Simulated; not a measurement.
# Se4HgIn2, PBE: a self-consistent calculation at fixed positions

Program: an electronic-structure code (development build), plane waves with its own PAW datasets. The cell is strained, with displaced atoms. It was generated, and needn't be a real material.

## Input

Lengths are in Å, energies in eV and positions fractional. Keys for the starting density, mixing and convergence are left out.

```yaml
crystal:
  lattice:
    - [-0.026451, 5.849772, 0.037602]
    - [5.901105, -0.026451, -0.026164]
    - [2.964108, 2.873171, -5.968893]
  atoms:
    - { symbol: Se, position: [0.353017, 0.411133, 0.781666] }
    - { symbol: Se, position: [0.621514, 0.089106, 0.270641] }
    - { symbol: Se, position: [0.950381, 0.919093, 0.73464] }
    - { symbol: Se, position: [0.105626, 0.626736, 0.32696] }
    - { symbol: Hg, position: [0.976161, 0.96594, 0.976656] }
    - { symbol: In, position: [0.797989, 0.234228, 0.500571] }
    - { symbol: In, position: [0.526625, 0.52566, 0.96484] }
kpoints:
  mp_grid: { grid: [4, 4, 3], shift: [0.0, 0.5, 0.0] }
magnetization:
  spin_polarized: false
scf:
  occupations: { method: fermi_dirac }
  lower_state_search: "off"
hamiltonian:
  pseudopotentials: { kind: paw }
  xc: pbe
basis:
  ecutwfc: 420
```

## Result

- Free energy: -46883.0904 eV per cell, -6697.5843 eV per atom (its zero depends on the PAW datasets)
- Energy extrapolated to zero smearing: -46883.0900 eV per cell
- Valence electrons: 110
- k-points at the start of the run: 24
- Spin: not polarised

Electrons near each atom are the smooth valence density's integral over a sphere (radii in Å: Se 1.40, Hg 1.40, In 1.40). The spheres may overlap, only waves up to 11 Å⁻¹ are summed, and the values aren't ionic charges.

| Atom | Electrons |
|---|---|
| Se 1 | 15.13 |
| Se 2 | 14.93 |
| Se 3 | 16.19 |
| Se 4 | 14.96 |
| Hg 5 | 19.18 |
| In 6 | 11.56 |
| In 7 | 11.50 |

Long-wave Fourier components of the smooth valence density, as the integral over the cell of the density times exp(-iG·r), in electrons:

| h k l | d, Å | Re | Im |
|---|---|---|---|
| 0 0 1 | 5.974 | 9.87 | 6.31 |
| 0 1 1 | 5.309 | 5.78 | 7.29 |
| 1 0 0 | 5.280 | 15.2 | 8.39 |
| 0 1 0 | 5.272 | 9.43 | -3.22 |
| 1 0 1 | 5.227 | 4.38 | -0.31 |
| 1 -1 0 | 4.173 | 15.3 | 5.63 |
| 1 1 1 | 4.136 | 15.6 | 16.8 |
| 1 -1 -1 | 3.446 | 38.2 | -50.8 |
| 1 1 0 | 3.405 | 33.6 | 44.0 |
| 1 -1 1 | 3.397 | 36.4 | 45.0 |
| 1 1 2 | 3.396 | 6.30 | -32.3 |
| 0 1 2 | 3.315 | -2.79 | -12.3 |
| 1 0 -1 | 3.312 | -9.16 | -8.80 |
| 0 1 -1 | 3.288 | 3.00 | 9.09 |

This state isn't known to be the ground state.
